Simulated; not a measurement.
# NaCl, r2SCAN: a self-consistent calculation at fixed positions

Program: an electronic-structure code (development build), plane waves with its own PAW datasets. The cell matches entry 9006382 of the Crystallography Open Database, at 0.994 times its volume per atom.

## Input

Lengths are in Å, energies in eV and positions fractional. Keys for the starting density, mixing and convergence are left out.

```yaml
crystal:
  lattice:
    - [0.0, 2.86557465, 2.86557465]
    - [2.86557465, 0.0, 2.86557465]
    - [2.86557465, 2.86557465, 0.0]
  atoms:
    - { symbol: Na, position: [0.0, 0.0, 0.0] }
    - { symbol: Cl, position: [0.5, 0.5, 0.5] }
kpoints:
  mp_grid: { grid: [5, 5, 5], shift: [0.0, 0.0, 0.0] }
magnetization:
  spin_polarized: false
scf:
  occupations: { method: fermi_dirac, width: 0.1373 }
  lower_state_search: "off"
hamiltonian:
  pseudopotentials: { kind: paw }
  xc: r2scan
basis:
  ecutwfc: 500
```

## Result

- Free energy: -2576.3123 eV per cell, -1288.1561 eV per atom (its zero depends on the PAW datasets)
- Energy extrapolated to zero smearing: -2576.3123 eV per cell
- Valence electrons: 16
- k-points at the start of the run: 10
- Spin: not polarised

Electrons near each atom are the smooth valence density's integral over a sphere (radii in Å: Na 1.40, Cl 1.28). The spheres may overlap, only waves up to 11 Å⁻¹ are summed, and the values aren't ionic charges.

| Atom | Electrons |
|---|---|
| Na 1 | 8.21 |
| Cl 2 | 6.24 |

Long-wave Fourier components of the smooth valence density, as its integral over the cell times exp(-iG·r), in electrons:

| h k l | d, Å | Re | Im |
|---|---|---|---|
| 0 0 1 | 3.309 | 2.85 | 0.00 |
| 0 1 0 | 3.309 | 2.85 | 0.00 |
| 1 0 0 | 3.309 | 2.85 | 0.00 |
| 1 1 1 | 3.309 | 2.85 | 0.00 |
| 0 1 1 | 2.866 | 9.84 | 0.00 |
| 1 0 1 | 2.866 | 9.84 | 0.00 |
| 1 1 0 | 2.866 | 9.84 | 0.00 |
| 1 2 1 | 2.026 | 6.81 | 0.00 |
| 2 1 1 | 2.026 | 6.81 | 0.00 |
| 0 1 -1 | 2.026 | 6.81 | 0.00 |
| 1 0 -1 | 2.026 | 6.81 | 0.00 |
| 1 1 2 | 2.026 | 6.81 | 0.00 |
| 1 -1 0 | 2.026 | 6.81 | 0.00 |
| 0 1 2 | 1.728 | 4.03 | 0.00 |

This state isn't known to be the ground state.
